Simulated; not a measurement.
# NiI2, r2SCAN: a self-consistent calculation at fixed positions

Program: an electronic-structure code (development build), plane waves with its own PAW datasets. The cell is strained, with displaced atoms. It was generated, and needn't be a real material.

## Input

Lengths are in Å, energies in eV and positions fractional. Keys for the starting density, mixing and convergence are left out.

```yaml
crystal:
  lattice:
    - [3.929806, -0.047132, -0.08281]
    - [-2.005721, 3.312524, 0.11602]
    - [-2.117623, 1.264626, 6.409561]
  atoms:
    - { symbol: Ni, position: [0.994383, 0.014463, 0.006935] }
    - { symbol: I, position: [0.244527, 0.73707, 0.753828] }
    - { symbol: I, position: [0.759759, 0.250422, 0.243581] }
kpoints:
  mp_grid: { grid: [6, 6, 3], shift: [0.0, 0.0, 0.5] }
magnetization:
  spin_polarized: false
scf:
  occupations: { method: cold, width: 0.1157 }
  lower_state_search: "off"
hamiltonian:
  pseudopotentials: { kind: paw }
  xc: r2scan
basis:
  ecutwfc: 500
```

## Result

- Free energy: -20901.4443 eV per cell, -6967.1481 eV per atom (its zero depends on the PAW datasets)
- Energy extrapolated to zero smearing: -20901.4429 eV per cell
- Valence electrons: 52
- k-points at the start of the run: 56
- Spin: not polarised

Electrons near each atom are the smooth valence density's integral over a sphere (radii in Å: Ni 1.38, I 1.40). The spheres may overlap, only waves up to 11 Å⁻¹ are summed, and the values aren't ionic charges.

| Atom | Electrons |
|---|---|
| Ni 1 | 17.40 |
| I 2 | 15.10 |
| I 3 | 15.11 |

Long-wave Fourier components of the smooth valence density, as its integral over the cell times exp(-iG·r), in electrons:

| h k l | d, Å | Re | Im |
|---|---|---|---|
| 0 0 1 | 6.334 | 17.7 | -0.71 |
| 1 -1 -1 | 3.387 | 13.3 | 2.46 |
| 1 0 0 | 3.279 | 15.2 | 0.48 |
| 0 1 0 | 3.214 | 13.1 | -1.31 |
| 0 0 2 | 3.167 | -7.17 | -1.56 |
| 1 0 -1 | 3.161 | -7.13 | 1.56 |
| 0 1 1 | 3.149 | -7.22 | -2.88 |
| 1 -1 0 | 3.146 | -7.19 | 2.87 |
| 1 -1 -2 | 2.849 | 32.1 | 1.51 |
| 1 0 1 | 2.714 | 31.3 | -0.21 |
| 0 1 -1 | 2.647 | 30.6 | -0.06 |
| 0 1 2 | 2.542 | 11.8 | -2.24 |
| 1 0 -2 | 2.524 | 10.4 | 1.58 |
| 1 -1 1 | 2.464 | 11.7 | 1.05 |

This state isn't known to be the ground state.
